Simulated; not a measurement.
# Ni2AlGd2, PBE: a self-consistent calculation at fixed positions

Program: an electronic-structure code (development build), plane waves with its own PAW datasets. The cell is a known structure type with other elements put in, then strained and with its atoms displaced. It was generated, and needn't be a real material.

## Input

Lengths are in Å, energies in eV and positions fractional. Keys for the starting density, mixing and convergence are left out.

```yaml
crystal:
  lattice:
    - [-2.0252, 2.726247, 4.230467]
    - [4.049719, -0.004408, 0.002515]
    - [2.019285, 2.710962, -4.223453]
  atoms:
    - { symbol: Ni, position: [0.720112, 0.55563, 0.756472] }
    - { symbol: Ni, position: [0.294955, 0.468268, 0.328368] }
    - { symbol: Al, position: [0.975113, 0.93418, 0.008472] }
    - { symbol: Gd, position: [0.327543, 0.846727, 0.717562] }
    - { symbol: Gd, position: [0.723402, 0.18795, 0.312777] }
kpoints:
  mp_grid: { grid: [4, 5, 4], shift: [0.0, 0.5, 0.0] }
magnetization:
  spin_polarized: false
scf:
  occupations: { method: fermi_dirac }
  lower_state_search: "off"
hamiltonian:
  pseudopotentials: { kind: paw }
  xc: pbe
basis:
  ecutwfc: 420
```

## Result

- Free energy: -30868.8504 eV per cell, -6173.7701 eV per atom (its zero depends on the PAW datasets)
- Energy extrapolated to zero smearing: -30868.0396 eV per cell
- Valence electrons: 75
- k-points at the start of the run: 42
- Spin: not polarised

Electrons near each atom are the smooth valence density's integral over a sphere (radii in Å: Ni 1.38, Al 1.40, Gd 1.40). The spheres may overlap, only waves up to 11 Å⁻¹ are summed, and the values aren't ionic charges.

| Atom | Electrons |
|---|---|
| Ni 1 | 17.95 |
| Ni 2 | 17.71 |
| Al 3 | 2.50 |
| Gd 4 | 16.04 |
| Gd 5 | 15.95 |

Long-wave Fourier components of the smooth valence density, as its integral over the cell times exp(-iG·r), in electrons:

| h k l | d, Å | Re | Im |
|---|---|---|---|
| 1 0 0 | 4.579 | -14.7 | 2.04 |
| 0 0 1 | 4.568 | -13.4 | 2.58 |
| 1 0 -1 | 4.228 | 10.1 | 8.50 |
| 0 1 0 | 3.654 | -15.9 | 1.34 |
| 1 -1 -1 | 3.651 | -23.1 | -8.38 |
| 1 -1 0 | 3.251 | -7.54 | 1.33 |
| 0 1 1 | 3.244 | -22.3 | 5.23 |
| 1 0 1 | 2.719 | -3.05 | 2.37 |
| 2 -1 -1 | 2.578 | 28.5 | 1.15 |
| 1 1 0 | 2.577 | 11.0 | -3.03 |
| 0 1 -1 | 2.577 | 24.7 | 2.21 |
| 1 -1 -2 | 2.571 | 15.3 | 1.47 |
| 2 0 -1 | 2.505 | 8.31 | -4.16 |
| 1 0 -2 | 2.500 | 9.54 | -2.00 |

This state isn't known to be the ground state.
